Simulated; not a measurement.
# PdZn3NAl4Tl2, PBE: a self-consistent calculation at fixed positions

Program: an electronic-structure code (development build), plane waves with its own PAW datasets. The cell is a stack of two films. It was generated, and needn't be a real material.

## Input

Lengths are in Å, energies in eV and positions fractional. Keys for the starting density, mixing and convergence are left out.

```yaml
crystal:
  lattice:
    - [5.75295, -0.000433, 0.002938]
    - [0.000329, -4.368765, 0.00888]
    - [0.004008, -0.015959, 7.855979]
  atoms:
    - { symbol: Pd, position: [0.604435, 0.674599, 0.096343] }
    - { symbol: Zn, position: [0.344047, 0.145409, 0.229599] }
    - { symbol: Zn, position: [0.837312, 0.15376, 0.223562] }
    - { symbol: Zn, position: [0.067697, 0.660008, 0.091547] }
    - { symbol: "N", position: [0.109652, 0.113131, 0.07656] }
    - { symbol: Al, position: [0.374578, 0.258705, 0.479547] }
    - { symbol: Al, position: [0.888819, 0.204937, 0.510663] }
    - { symbol: Tl, position: [0.595921, 0.718787, 0.673635] }
    - { symbol: Tl, position: [0.103464, 0.230008, 0.878476] }
    - { symbol: Al, position: [0.081153, 0.735795, 0.683029] }
    - { symbol: Al, position: [0.590629, 0.235046, 0.878464] }
kpoints:
  mp_grid: { grid: [3, 4, 3], shift: [0.0, 0.0, 0.0] }
magnetization:
  spin_polarized: false
scf:
  occupations: { method: fermi_dirac }
  lower_state_search: "off"
hamiltonian:
  pseudopotentials: { kind: paw }
  xc: pbe
basis:
  ecutwfc: 420
```

## Result

- Free energy: -42341.5859 eV per cell, -3849.2351 eV per atom (its zero depends on the PAW datasets)
- Energy extrapolated to zero smearing: -42341.5043 eV per cell
- Valence electrons: 97
- k-points at the start of the run: 19
- Spin: not polarised

Electrons near each atom are the smooth valence density's integral over a sphere (radii in Å: Pd 1.40, Zn 1.40, N 1.02, Al 1.40, Tl 1.40). The spheres may overlap, only waves up to 11 Å⁻¹ are summed, and the values aren't ionic charges.

| Atom | Electrons |
|---|---|
| Pd 1 | 17.22 |
| Zn 2 | 11.93 |
| Zn 3 | 11.58 |
| Zn 4 | 11.43 |
| N 5 | 5.51 |
| Al 6 | 2.24 |
| Al 7 | 2.06 |
| Tl 8 | 11.50 |
| Tl 9 | 12.47 |
| Al 10 | 2.09 |
| Al 11 | 2.05 |

Long-wave Fourier components of the smooth valence density, as its integral over the cell times exp(-iG·r), in electrons:

| h k l | d, Å | Re | Im |
|---|---|---|---|
| 0 0 1 | 7.856 | 29.8 | -18.1 |
| 1 0 0 | 5.753 | 0.09 | 2.29 |
| 1 0 1 | 4.644 | 9.73 | -4.47 |
| 1 0 -1 | 4.639 | 7.82 | -3.23 |
| 0 1 0 | 4.369 | 2.55 | -0.12 |
| 0 0 2 | 3.928 | -10.5 | -28.4 |
| 0 1 1 | 3.825 | -10.7 | -3.82 |
| 0 1 -1 | 3.812 | 3.22 | 9.94 |
| 1 1 0 | 3.479 | -9.30 | -20.1 |
| 1 -1 0 | 3.479 | 17.7 | 10.4 |
| 1 0 2 | 3.245 | 15.3 | 6.51 |
| 1 0 -2 | 3.242 | -4.79 | -11.6 |
| 1 1 1 | 3.186 | 2.42 | -10.1 |
| 1 -1 -1 | 3.184 | 14.3 | -2.60 |

This state isn't known to be the ground state.
